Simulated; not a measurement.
# Fe2O6Sc2, r2SCAN: a self-consistent calculation at fixed positions

Program: an electronic-structure code (development build), plane waves with its own PAW datasets. The cell is a known structure type with other elements put in, at an estimated volume. It was generated, and needn't be a real material.

## Input

Lengths are in Å, energies in eV and positions fractional. Keys for the starting density, mixing and convergence are left out.

```yaml
crystal:
  lattice:
    - [3.61212646, 3.61212646, 0.0]
    - [0.0, 3.61212646, 3.64244273]
    - [3.61212646, 0.0, 3.64244273]
  atoms:
    - { symbol: Fe, position: [0.245, 0.255, 0.255], spin: 4.0 }
    - { symbol: Fe, position: [0.745, 0.755, 0.755], spin: 4.0 }
    - { symbol: O, position: [0.0105, 0.9895, 0.4895] }
    - { symbol: O, position: [0.5105, 0.4895, 0.9895] }
    - { symbol: O, position: [0.0105, 0.4895, 0.9895] }
    - { symbol: O, position: [0.5105, 0.9895, 0.4895] }
    - { symbol: O, position: [0.011, 0.489, 0.489] }
    - { symbol: O, position: [0.511, 0.989, 0.989] }
    - { symbol: Sc, position: [0.0, 0.0, 0.0] }
    - { symbol: Sc, position: [0.5, 0.5, 0.5] }
kpoints:
  mp_grid: { grid: [4, 4, 4], shift: [0.0, 0.5, 0.5] }
magnetization:
  spin_polarized: true
scf:
  occupations: { method: fermi_dirac }
hamiltonian:
  pseudopotentials: { kind: paw }
  xc: r2scan
basis:
  ecutwfc: 500
```

## Result

- Free energy: -16669.0248 eV per cell, -1666.9025 eV per atom (its zero depends on the PAW datasets)
- Energy extrapolated to zero smearing: -16668.9585 eV per cell
- Valence electrons: 90
- k-points at the start of the run: 32 (the crystal's symmetry wasn't imposed)
- Spin: collinear
- Total spin moment of the cell: about 5.6 μB

Electrons near each atom are the smooth valence density's integral over a sphere (radii in Å: Fe 1.40, O 0.95, Sc 1.40). The spheres may overlap, only waves up to 11 Å⁻¹ are summed, and the values aren't ionic charges. The spin moments are the program's own, from other spheres that don't overlap.

| Atom | Electrons | Spin moment, μB |
|---|---|---|
| Fe 1 | 18.19 | 3.00 |
| Fe 2 | 18.32 | 1.69 |
| O 3 | 5.84 | 0.09 |
| O 4 | 5.84 | 0.09 |
| O 5 | 5.84 | 0.09 |
| O 6 | 5.84 | 0.09 |
| O 7 | 5.86 | 0.12 |
| O 8 | 5.86 | 0.09 |
| Sc 9 | 9.23 | -0.11 |
| Sc 10 | 9.23 | -0.11 |

Long-wave Fourier components of the smooth valence density, as the integral over the cell of the density times exp(-iG·r), in electrons:

| h k l | d, Å | Re | Im |
|---|---|---|---|
| 0 0 1 | 4.183 | 0.00 | 0.06 |
| 0 1 0 | 4.183 | 0.00 | 0.06 |
| 1 0 0 | 4.183 | 0.00 | 0.06 |
| 1 1 1 | 4.183 | 0.00 | -0.06 |
| 0 1 1 | 3.642 | -20.4 | 0.27 |
| 1 1 0 | 3.612 | -20.4 | 0.00 |
| 1 0 1 | 3.612 | -20.4 | 0.00 |
| 1 0 -1 | 2.565 | 23.2 | 2.45 |
| 1 1 2 | 2.565 | 23.2 | -2.45 |
| 1 2 1 | 2.565 | 23.2 | -2.45 |
| 1 -1 0 | 2.565 | 23.2 | 2.45 |
| 0 1 -1 | 2.554 | 23.1 | 0.00 |
| 2 1 1 | 2.554 | 23.1 | 0.00 |
| 0 1 2 | 2.193 | 0.01 | -0.04 |

A later search on this cell and these settings reached a state 1.1 meV per atom lower, so the state above isn't the ground state.
